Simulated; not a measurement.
# Sr2Cl12Cd2, r2SCAN: a self-consistent calculation at fixed positions

Program: an electronic-structure code (development build), plane waves with its own PAW datasets. The cell is a known structure type with other elements put in, at an estimated volume. It was generated, and needn't be a real material.

## Input

Lengths are in Å, energies in eV and positions fractional. Keys for the starting density, mixing and convergence are left out.

```yaml
crystal:
  lattice:
    - [6.236104, 0.0, 0.0]
    - [0.0, 6.236104, 0.0]
    - [0.0, 0.0, 10.724662]
  atoms:
    - { symbol: Sr, position: [0.0, 0.0, 0.0] }
    - { symbol: Sr, position: [0.0, 0.0, 0.5] }
    - { symbol: Cl, position: [0.196, 0.196, 0.25] }
    - { symbol: Cl, position: [0.804, 0.196, 0.75] }
    - { symbol: Cl, position: [0.804, 0.804, 0.25] }
    - { symbol: Cl, position: [0.196, 0.804, 0.75] }
    - { symbol: Cl, position: [0.804, 0.804, 0.75] }
    - { symbol: Cl, position: [0.196, 0.804, 0.25] }
    - { symbol: Cl, position: [0.196, 0.196, 0.75] }
    - { symbol: Cl, position: [0.804, 0.196, 0.25] }
    - { symbol: Cl, position: [0.0, 0.5, 0.5] }
    - { symbol: Cl, position: [0.5, 0.0, 0.0] }
    - { symbol: Cl, position: [0.5, 0.5, 0.0] }
    - { symbol: Cl, position: [0.5, 0.5, 0.5] }
    - { symbol: Cd, position: [0.5, 0.5, 0.25] }
    - { symbol: Cd, position: [0.5, 0.5, 0.75] }
kpoints:
  mp_grid: { grid: [3, 3, 2], shift: [0.5, 0.5, 0.0] }
magnetization:
  spin_polarized: false
scf:
  occupations: { method: gaussian, width: 0.1177 }
  lower_state_search: "off"
hamiltonian:
  pseudopotentials: { kind: paw }
  xc: r2scan
basis:
  ecutwfc: 500
```

## Result

- Free energy: -36663.9682 eV per cell, -2291.4980 eV per atom (its zero depends on the PAW datasets)
- Energy extrapolated to zero smearing: -36663.9088 eV per cell
- Valence electrons: 144
- k-points at the start of the run: 6
- Spin: not polarised

Electrons near each atom are the smooth valence density's integral over a sphere (radii in Å: Sr 1.40, Cl 1.28, Cd 1.40). The spheres may overlap, only waves up to 11 Å⁻¹ are summed, and the values aren't ionic charges.

| Atom | Electrons |
|---|---|
| Sr 1 | 7.88 |
| Sr 2 | 7.88 |
| Cl 3 | 6.21 |
| Cl 4 | 6.21 |
| Cl 5 | 6.21 |
| Cl 6 | 6.21 |
| Cl 7 | 6.21 |
| Cl 8 | 6.21 |
| Cl 9 | 6.21 |
| Cl 10 | 6.21 |
| Cl 11 | 6.16 |
| Cl 12 | 6.16 |
| Cl 13 | 6.17 |
| Cl 14 | 6.17 |
| Cd 15 | 18.51 |
| Cd 16 | 18.51 |

Long-wave Fourier components of the smooth valence density, as its integral over the cell times exp(-iG·r), in electrons:

| h k l | d, Å | Re | Im |
|---|---|---|---|
| 0 1 0 | 6.236 | -16.5 | 0.00 |
| 1 0 0 | 6.236 | -16.5 | 0.00 |
| 0 1 1 | 5.391 | 11.8 | 0.00 |
| 0 1 -1 | 5.391 | 11.8 | 0.00 |
| 1 0 1 | 5.391 | -11.8 | 0.00 |
| 1 0 -1 | 5.391 | -11.8 | 0.00 |
| 0 0 2 | 5.362 | -42.2 | 0.00 |
| 1 1 0 | 4.410 | 49.6 | 0.00 |
| 1 -1 0 | 4.410 | 49.6 | 0.00 |
| 0 1 2 | 4.066 | 21.0 | 0.00 |
| 0 1 -2 | 4.066 | 21.0 | 0.00 |
| 1 0 2 | 4.066 | 21.0 | 0.00 |
| 1 0 -2 | 4.066 | 21.0 | 0.00 |
| 1 1 2 | 3.406 | -22.0 | 0.00 |

This state isn't known to be the ground state.
